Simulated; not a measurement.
# Cr2C4N4S4, PBE +U: a self-consistent calculation at fixed positions

Program: an electronic-structure code (development build), plane waves with its own PAW datasets. The cell is a known structure type with other elements put in, at an estimated volume. It was generated, and needn't be a real material.

## Input

Lengths are in Å, energies in eV and positions fractional. Keys for the starting density, mixing and convergence are left out.

```yaml
crystal:
  lattice:
    - [5.41507417, 1.90622858, 0.0]
    - [7.04555625, -1.90622858, -6.06892802]
    - [1.63048208, 3.81245716, -6.06892802]
  symmetry: { detect: false, time_reversal: true }
  atoms:
    - { symbol: Cr, position: [0.0, 0.0, 0.0], spin: 3.0 }
    - { symbol: Cr, position: [0.5, 0.5, 0.5], spin: 3.0 }
    - { symbol: C, position: [0.248915, 0.268305, 0.509695] }
    - { symbol: C, position: [0.748915, 0.768305, 0.009695] }
    - { symbol: C, position: [0.251085, 0.231695, 0.990305] }
    - { symbol: C, position: [0.751085, 0.731695, 0.490305] }
    - { symbol: "N", position: [0.377735, 0.341525, 0.481895] }
    - { symbol: "N", position: [0.877735, 0.841525, 0.981895] }
    - { symbol: "N", position: [0.122265, 0.158475, 0.018105] }
    - { symbol: "N", position: [0.622265, 0.658475, 0.518105] }
    - { symbol: S, position: [0.04885, 0.17175, 0.56145] }
    - { symbol: S, position: [0.54885, 0.67175, 0.06145] }
    - { symbol: S, position: [0.45115, 0.32825, 0.93855] }
    - { symbol: S, position: [0.95115, 0.82825, 0.43855] }
kpoints:
  mp_grid: { grid: [4, 3, 3], shift: [0.5, 0.5, 0.5] }
magnetization:
  spin_polarized: true
scf:
  occupations: { method: fermi_dirac }
  lower_state_search: standard
hamiltonian:
  pseudopotentials: { kind: paw }
  xc: pbe
  hubbard:
    projectors: all-electron-ortho-atomic
    sites:
      - { species: Cr, l: d, u_eff: 2.85 }
      - { species: "N", l: p, u_eff: 0.0 }
    v: [{ species: [Cr, "N"], l: [d, p], v: 1.14, r_cut: 2.522 }]
basis:
  ecutwfc: 420
```

## Result

- Free energy: -12899.6912 eV per cell, -921.4065 eV per atom (its zero depends on the PAW datasets)
- Energy extrapolated to zero smearing: -12899.6896 eV per cell
- Valence electrons: 88
- k-points at the start of the run: 18
- Spin: collinear
- Total spin moment of the cell: about 0.0 μB

Electrons near each atom are the smooth valence density's integral over a sphere (radii in Å: Cr 1.40, C 1.06, N 1.02, S 1.32). The spheres may overlap, only waves up to 11 Å⁻¹ are summed, and the values aren't ionic charges. The spin moments are the program's own, from other spheres that don't overlap.

| Atom | Electrons | Spin moment, μB |
|---|---|---|
| Cr 1 | 13.09 | 3.07 |
| Cr 2 | 13.09 | -3.07 |
| C 3 | 4.63 | -0.02 |
| C 4 | 4.63 | 0.02 |
| C 5 | 4.63 | 0.02 |
| C 6 | 4.63 | -0.02 |
| N 7 | 5.27 | 0.03 |
| N 8 | 5.27 | -0.03 |
| N 9 | 5.27 | -0.03 |
| N 10 | 5.27 | 0.03 |
| S 11 | 5.58 | 0.00 |
| S 12 | 5.58 | 0.00 |
| S 13 | 5.58 | 0.00 |
| S 14 | 5.58 | 0.00 |

Long-wave Fourier components of the smooth valence density, as its integral over the cell times exp(-iG·r), in electrons:

| h k l | d, Å | Re | Im |
|---|---|---|---|
| 0 1 1 | 6.069 | 33.1 | 0.00 |
| 1 1 0 | 5.230 | 11.0 | 0.00 |
| 1 2 1 | 4.595 | 19.2 | 0.00 |
| 1 0 1 | 3.582 | 20.7 | 0.00 |
| 0 1 -1 | 3.582 | 20.7 | 0.00 |
| 1 0 -1 | 3.534 | 18.6 | 0.00 |
| 0 2 0 | 3.212 | -1.93 | 0.00 |
| 1 1 2 | 3.212 | -1.92 | 0.00 |
| 0 2 2 | 3.034 | -7.73 | 0.00 |
| 1 3 2 | 2.982 | 13.7 | 0.00 |
| 0 0 2 | 2.971 | 47.2 | 0.00 |
| 1 -1 0 | 2.971 | 47.3 | 0.00 |
| 2 3 1 | 2.666 | 23.5 | 0.00 |
| 2 2 0 | 2.615 | 5.33 | 0.00 |

This state isn't known to be the ground state.
